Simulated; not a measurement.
# GaMn3N, a composed functional: a self-consistent calculation at fixed positions

Program: an electronic-structure code (development build), plane waves with its own PAW datasets. The cell is strained, with displaced atoms. It was generated, and needn't be a real material.

## Input

Lengths are in Å, energies in eV and positions fractional. Keys for the starting density, mixing and convergence are left out.

```yaml
crystal:
  lattice:
    - [3.977619, -0.023441, 0.011263]
    - [-0.023441, 4.049941, -0.002261]
    - [0.011263, -0.002261, 3.988255]
  atoms:
    - { symbol: Ga, position: [0.006794, 0.023308, 0.987673] }
    - { symbol: Mn, position: [0.026859, 0.472835, 0.50923], spin: 4.5 }
    - { symbol: Mn, position: [0.492902, 0.02404, 0.539697], spin: 4.5 }
    - { symbol: Mn, position: [0.501697, 0.465445, 0.0248], spin: 4.5 }
    - { symbol: "N", position: [0.467279, 0.499302, 0.499822] }
kpoints:
  mp_grid: { grid: [5, 5, 5], shift: [0, 0, 0] }
magnetization:
  spin_polarized: true
scf:
  occupations: { method: fermi_dirac }
hamiltonian:
  pseudopotentials: { kind: paw }
  xc: { exchange: pbe, correlation: pbe, exx: { coeff: 0.066 } }
basis:
  ecutwfc: 420
```

## Result

- Free energy: -15863.1894 eV per cell, -3172.6379 eV per atom (its zero depends on the PAW datasets)
- Energy extrapolated to zero smearing: -15863.1443 eV per cell
- Valence electrons: 63
- k-points at the start of the run: 63
- Spin: collinear
- Total spin moment of the cell: about 3.2 μB

Electrons near each atom are the smooth valence density's integral over a sphere (radii in Å: Ga 1.40, Mn 1.40, N 1.02). The spheres may overlap, only waves up to 11 Å⁻¹ are summed, and the values aren't ionic charges. The spin moments are the program's own, from other spheres that don't overlap.

| Atom | Electrons | Spin moment, μB |
|---|---|---|
| Ga 1 | 12.09 | -0.07 |
| Mn 2 | 14.99 | -2.61 |
| Mn 3 | 14.69 | 2.83 |
| Mn 4 | 14.77 | 2.77 |
| N 5 | 5.19 | -0.04 |

Long-wave Fourier components of the smooth valence density, as the integral over the cell of the density times exp(-iG·r), in electrons:

| h k l | d, Å | Re | Im |
|---|---|---|---|
| 0 1 0 | 4.050 | -5.38 | -8.06 |
| 0 0 1 | 3.988 | -5.33 | 2.60 |
| 1 0 0 | 3.977 | -5.64 | -3.70 |
| 1 -1 0 | 2.854 | 2.40 | 0.70 |
| 0 1 -1 | 2.843 | 2.23 | -4.36 |
| 0 1 1 | 2.840 | 2.73 | 3.88 |
| 1 0 1 | 2.824 | 2.10 | 2.87 |
| 1 1 0 | 2.821 | 1.60 | 2.15 |
| 1 0 -1 | 2.808 | 1.57 | 2.18 |
| 1 -1 1 | 2.326 | 29.6 | -6.21 |
| 1 -1 -1 | 2.316 | 29.7 | 0.37 |
| 1 1 1 | 2.307 | 30.2 | -4.47 |
| 1 1 -1 | 2.300 | 29.8 | 2.19 |
| 0 2 0 | 2.025 | 30.1 | 1.44 |

This state isn't known to be the ground state.
